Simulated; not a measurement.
# Na2Sc2O4, r2SCAN: a self-consistent calculation at fixed positions

Program: an electronic-structure code (development build), plane waves with its own PAW datasets. The cell is a known structure type with other elements put in, at an estimated volume, with no exact symmetry. It was generated, and needn't be a real material.

## Input

Lengths are in Å, energies in eV and positions fractional. Keys for the starting density, mixing and convergence are left out.

```yaml
crystal:
  lattice:
    - [4.57730905, 2.69463816, -0.16554061]
    - [-1.57373857, 2.77772209, -0.03963594]
    - [-0.0838518, -1.97862249, 5.50815581]
  atoms:
    - { symbol: Na, position: [0.243599, 0.735638, 0.482769] }
    - { symbol: Na, position: [0.72071, 0.372147, 0.480586] }
    - { symbol: Sc, position: [0.994069, 0.037864, 0.971702] }
    - { symbol: Sc, position: [0.491359, 0.524743, 0.072413] }
    - { symbol: O, position: [0.092023, 0.35156, 0.770563] }
    - { symbol: O, position: [0.661095, 0.825402, 0.79103] }
    - { symbol: O, position: [0.361892, 0.095149, 0.228062] }
    - { symbol: O, position: [0.844341, 0.679597, 0.192388] }
kpoints:
  mp_grid: { grid: [4, 6, 4], shift: [0.5, 0.0, 0.5] }
magnetization:
  spin_polarized: false
scf:
  occupations: { method: methfessel_paxton, width: 0.0234 }
  lower_state_search: "off"
hamiltonian:
  pseudopotentials: { kind: paw }
  xc: r2scan
basis:
  ecutwfc: 500
```

## Result

- Free energy: -9544.3473 eV per cell, -1193.0434 eV per atom (its zero depends on the PAW datasets)
- Energy extrapolated to zero smearing: -9544.3473 eV per cell
- Valence electrons: 64
- k-points at the start of the run: 48
- Spin: not polarised

Electrons near each atom are the smooth valence density's integral over a sphere (radii in Å: Na 1.40, Sc 1.40, O 0.95). The spheres may overlap, only waves up to 11 Å⁻¹ are summed, and the values aren't ionic charges.

| Atom | Electrons |
|---|---|
| Na 1 | 8.48 |
| Na 2 | 8.76 |
| Sc 3 | 10.43 |
| Sc 4 | 10.28 |
| O 5 | 5.75 |
| O 6 | 5.74 |
| O 7 | 5.84 |
| O 8 | 5.78 |

Long-wave Fourier components of the smooth valence density, as the integral over the cell of the density times exp(-iG·r), in electrons:

| h k l | d, Å | Re | Im |
|---|---|---|---|
| 0 0 1 | 5.452 | 5.84 | -3.81 |
| 1 0 0 | 5.186 | 0.16 | 1.88 |
| 1 0 -1 | 4.248 | 3.75 | -5.47 |
| 1 0 1 | 3.405 | 0.60 | 8.22 |
| 0 1 -1 | 3.083 | 3.82 | -2.63 |
| 0 1 0 | 3.043 | -4.12 | 3.30 |
| 1 1 -1 | 2.739 | -5.45 | 3.69 |
| 0 0 2 | 2.726 | 6.24 | -0.48 |
| 1 -1 0 | 2.684 | 4.73 | -2.13 |
| 1 0 -2 | 2.664 | 0.64 | -5.89 |
| 2 0 0 | 2.593 | -3.49 | -1.32 |
| 1 -1 1 | 2.569 | 5.90 | 6.81 |
| 1 1 0 | 2.569 | 6.34 | -6.51 |
| 2 0 -1 | 2.569 | 6.69 | 2.17 |

This state isn't known to be the ground state.
